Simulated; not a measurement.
# Zr2, r2SCAN: a self-consistent calculation at fixed positions

Program: an electronic-structure code (development build), plane waves with its own PAW datasets. The cell is a known structure type with other elements put in, then strained and with its atoms displaced. It was generated, and needn't be a real material.

## Input

Lengths are in Å, energies in eV and positions fractional. Keys for the starting density, mixing and convergence are left out.

```yaml
crystal:
  lattice:
    - [1.643454, 2.685112, -0.04124]
    - [-1.554959, 2.634019, 0.000808]
    - [-0.066447, -0.036888, 4.806115]
  atoms:
    - { symbol: Zr, position: [0.318088, 0.39826, 0.227369] }
    - { symbol: Zr, position: [0.64267, 0.6416, 0.778106] }
kpoints:
  mp_grid: { grid: [6, 7, 4], shift: [0.5, 0.0, 0.0] }
magnetization:
  spin_polarized: false
scf:
  occupations: { method: fermi_dirac }
  lower_state_search: "off"
hamiltonian:
  pseudopotentials: { kind: paw }
  xc: r2scan
basis:
  ecutwfc: 500
```

## Result

- Free energy: -8389.4343 eV per cell, -4194.7171 eV per atom (its zero depends on the PAW datasets)
- Energy extrapolated to zero smearing: -8389.4036 eV per cell
- Valence electrons: 24
- k-points at the start of the run: 84
- Spin: not polarised

Electrons near each atom are the smooth valence density's integral over a sphere (radii in Å: Zr 1.40). The spheres may overlap, only waves up to 11 Å⁻¹ are summed, and the values aren't ionic charges.

| Atom | Electrons |
|---|---|
| Zr 1 | 10.31 |
| Zr 2 | 10.31 |

Long-wave Fourier components of the smooth valence density, as its integral over the cell times exp(-iG·r), in electrons:

| h k l | d, Å | Re | Im |
|---|---|---|---|
| 0 0 1 | 4.804 | 2.86 | -0.05 |
| 1 0 0 | 2.779 | -5.61 | -0.69 |
| 0 1 0 | 2.701 | -7.41 | 0.93 |
| 1 1 0 | 2.658 | -2.20 | 0.00 |
| 1 0 -1 | 2.438 | 6.63 | 0.94 |
| 0 0 2 | 2.402 | -8.23 | 0.28 |
| 1 0 1 | 2.374 | -7.85 | -0.84 |
| 0 1 1 | 2.370 | -6.70 | 0.96 |
| 1 1 -1 | 2.341 | -8.31 | -0.13 |
| 0 1 -1 | 2.340 | 4.67 | -0.51 |
| 1 1 1 | 2.312 | 7.59 | -0.14 |
| 1 0 -2 | 1.846 | 4.04 | 0.64 |
| 0 1 2 | 1.809 | 2.51 | -0.40 |
| 1 1 -2 | 1.795 | -0.39 | -0.01 |

This state isn't known to be the ground state.
